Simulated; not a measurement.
# Mn2Ir2, a composed functional: a self-consistent calculation at fixed positions

Program: an electronic-structure code (development build), plane waves with its own PAW datasets. The cell is a crystal's, with a point defect. It was generated, and needn't be a real material.

## Input

Lengths are in Å, energies in eV and positions fractional. Keys for the starting density, mixing and convergence are left out.

```yaml
crystal:
  lattice:
    - [3.800941, 0.026806, 0.115211]
    - [0.026806, 3.880687, 0.052603]
    - [0.108875, 0.049711, 3.671588]
  atoms:
    - { symbol: Mn, position: [0.99966, 0.487398, 0.49128] }
    - { symbol: Ir, position: [0.509332, 0.999852, 0.502716] }
    - { symbol: Mn, position: [0.986192, 0.998289, 0.000187] }
    - { symbol: Ir, position: [0.483266, 0.514056, 0.991216] }
kpoints:
  mp_grid: { grid: [5, 5, 5], shift: [0.0, 0.5, 0.5] }
magnetization:
  spin_polarized: false
scf:
  occupations: { method: fermi_dirac }
  lower_state_search: "off"
hamiltonian:
  pseudopotentials: { kind: paw }
  xc:
    exchange: { pbe: { weight: 1.0, kappa: 0.748, mu: 0.1876 } }
    correlation: lyp
basis:
  ecutwfc: 420
```

## Result

- Free energy: -31516.5081 eV per cell, -7879.1270 eV per atom (its zero depends on the PAW datasets)
- Energy extrapolated to zero smearing: -31516.4106 eV per cell
- Valence electrons: 64
- k-points at the start of the run: 63
- Spin: not polarised

Electrons near each atom are the smooth valence density's integral over a sphere (radii in Å: Mn 1.40, Ir 1.40). The spheres may overlap, only waves up to 11 Å⁻¹ are summed, and the values aren't ionic charges.

| Atom | Electrons |
|---|---|
| Mn 1 | 14.82 |
| Ir 2 | 16.18 |
| Mn 3 | 14.83 |
| Ir 4 | 16.17 |

Long-wave Fourier components of the smooth valence density, as its integral over the cell times exp(-iG·r), in electrons:

| h k l | d, Å | Re | Im |
|---|---|---|---|
| 0 1 0 | 3.879 | 0.08 | 0.27 |
| 1 0 0 | 3.796 | -0.38 | 0.49 |
| 0 0 1 | 3.666 | 0.00 | 0.20 |
| 1 1 0 | 2.731 | 0.00 | 0.84 |
| 1 0 1 | 2.719 | 0.07 | -1.84 |
| 0 1 1 | 2.700 | 1.59 | 1.84 |
| 1 -1 0 | 2.696 | -0.15 | 3.74 |
| 0 1 -1 | 2.630 | 1.93 | 1.43 |
| 1 0 -1 | 2.562 | -0.02 | 0.55 |
| 1 1 1 | 2.257 | 30.5 | 1.93 |
| 1 -1 1 | 2.197 | 29.3 | 1.55 |
| 1 -1 -1 | 2.147 | 28.6 | 0.17 |
| 1 1 -1 | 2.128 | 28.3 | 0.49 |
| 0 2 0 | 1.940 | 24.9 | 0.36 |

This state isn't known to be the ground state.
